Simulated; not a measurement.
# LuTl, PBE0 with spin-orbit coupling: a self-consistent calculation at fixed positions

Program: an electronic-structure code (development build), plane waves with its own PAW datasets. The cell is a known structure type with other elements put in, at an estimated volume. It was generated, and needn't be a real material.

## Input

Lengths are in Å, energies in eV and positions fractional. Keys for the starting density, mixing and convergence are left out.

```yaml
crystal:
  lattice:
    - [0.0, 3.112696, 3.112696]
    - [3.112696, 0.0, 3.112696]
    - [3.112696, 3.112696, 0.0]
  atoms:
    - { symbol: Lu, position: [0.0, 0.0, 0.0] }
    - { symbol: Tl, position: [0.5, 0.5, 0.5] }
kpoints:
  mp_grid: { grid: [3, 3, 3], shift: [0, 0, 0] }
magnetization:
  noncollinear: true
  spin_orbit: true
scf:
  occupations: { method: fermi_dirac }
hamiltonian:
  pseudopotentials: { kind: paw_fr }
  xc: pbe0
basis:
  ecutwfc: 420
```

## Result

The hybrid ran on the mesh above. Its free energy and density were then corrected to a 5×5×5 mesh, by adding the change that a PBE run showed between the two meshes.

- Free energy: -26185.2380 eV per cell, -13092.6190 eV per atom (its zero depends on the PAW datasets)
- Valence electrons: 38
- k-points at the start of the run: 4
- Spin: spinor wavefunctions, with every site's spin moment under 0.01 μB

Electrons near each atom are the smooth valence density's integral over a sphere (radii in Å: Lu 1.40, Tl 1.40). The spheres may overlap, only waves up to 11 Å⁻¹ are summed, and the values aren't ionic charges.

| Atom | Electrons |
|---|---|
| Lu 1 | 22.67 |
| Tl 2 | 11.48 |

Long-wave Fourier components of the smooth valence density, as its integral over the cell times exp(-iG·r), in electrons:

| h k l | d, Å | Re | Im |
|---|---|---|---|
| 0 0 1 | 3.594 | 10.5 | 0.00 |
| 0 1 0 | 3.594 | 10.5 | 0.00 |
| 1 0 0 | 3.594 | 10.5 | 0.00 |
| 1 1 1 | 3.594 | 10.5 | 0.00 |
| 0 1 1 | 3.113 | 24.5 | 0.00 |
| 1 0 1 | 3.113 | 24.5 | 0.00 |
| 1 1 0 | 3.113 | 24.5 | 0.00 |
| 1 2 1 | 2.201 | 18.3 | 0.00 |
| 2 1 1 | 2.201 | 18.3 | 0.00 |
| 0 1 -1 | 2.201 | 18.3 | 0.00 |
| 1 0 -1 | 2.201 | 18.3 | 0.00 |
| 1 1 2 | 2.201 | 18.3 | 0.00 |
| 1 -1 0 | 2.201 | 18.3 | 0.00 |
| 0 1 2 | 1.877 | 8.51 | 0.00 |

A later search on this cell and these settings reached a state 57 meV per atom lower, so the state above isn't the ground state.
